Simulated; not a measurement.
# CoFe, PBE: a self-consistent calculation at fixed positions

Program: an electronic-structure code (development build), plane waves with its own PAW datasets. The cell is a known structure type with other elements put in, at an estimated volume, with no exact symmetry. It was generated, and needn't be a real material.

## Input

Lengths are in Å, energies in eV and positions fractional. Keys for the starting density, mixing and convergence are left out.

```yaml
crystal:
  lattice:
    - [2.58149574, 0.052503, -0.1171164]
    - [-1.2683368, 2.11640713, 0.10101389]
    - [0.12725835, -0.03972221, 4.07562095]
  atoms:
    - { symbol: Co, position: [0.347425024, 0.690485067, 0.250447807], spin: 1.74, spin_axis: [0.0, 0.0, 1.0] }
    - { symbol: Fe, position: [0.651995427, 0.339929199, 0.73611593], spin: 2.32, spin_axis: [0.79259, 0.0, 0.60975] }
kpoints:
  mp_grid: { grid: [8, 8, 5], shift: [0.0, 0.5, 0.5] }
magnetization:
  noncollinear: true
  spin_orbit: false
scf:
  occupations: { method: fermi_dirac }
hamiltonian:
  pseudopotentials: { kind: paw }
  xc: pbe
basis:
  ecutwfc: 420
```

## Result

The moments were held by a constraint that the input above leaves out: spin_locking {"lock_directions": true}.

- Free energy: -9606.3779 eV per cell, -4803.1890 eV per atom (its zero depends on the PAW datasets)
- Energy extrapolated to zero smearing: -9606.3219 eV per cell
- Valence electrons: 33
- k-points at the start of the run: 160
- Spin: spinor wavefunctions
- Total spin moment of the cell: about (1.7, 0.0, 2.8) μB

Electrons near each atom are the smooth valence density's integral over a sphere (radii in Å: Co 1.39, Fe 1.40). The spheres may overlap, only waves up to 11 Å⁻¹ are summed, and the values aren't ionic charges. The spin moments are the program's own, under a smooth weight round each atom that overlaps its neighbours', so an atom can show some of a neighbour's spin and they needn't add up to the total.

| Atom | Electrons | Spin moment (x, y, z), μB |
|---|---|---|
| Co 1 | 17.01 | 0.02, 0.00, 1.46 |
| Fe 2 | 16.02 | 1.66, 0.00, 1.28 |

Long-wave Fourier components of the smooth valence density, as its integral over the cell times exp(-iG·r), in electrons:

| h k l | d, Å | Re | Im |
|---|---|---|---|
| 0 0 1 | 4.077 | -1.19 | -1.16 |
| 1 0 0 | 2.242 | -11.4 | -0.98 |
| 1 -1 0 | 2.183 | -9.09 | 0.16 |
| 0 1 0 | 2.142 | -8.44 | 1.87 |
| 0 0 2 | 2.039 | -18.0 | -1.42 |
| 1 0 -1 | 1.970 | 14.8 | -1.22 |
| 1 0 1 | 1.959 | -13.9 | 0.10 |
| 1 -1 -1 | 1.939 | -14.9 | -1.41 |
| 1 -1 1 | 1.911 | 15.2 | 2.64 |
| 0 1 1 | 1.905 | 15.5 | -0.35 |
| 0 1 -1 | 1.888 | -14.6 | 1.45 |
| 1 0 -2 | 1.514 | 6.64 | 0.43 |
| 1 -1 -2 | 1.504 | 7.14 | -0.85 |
| 1 0 2 | 1.503 | 8.33 | 1.58 |
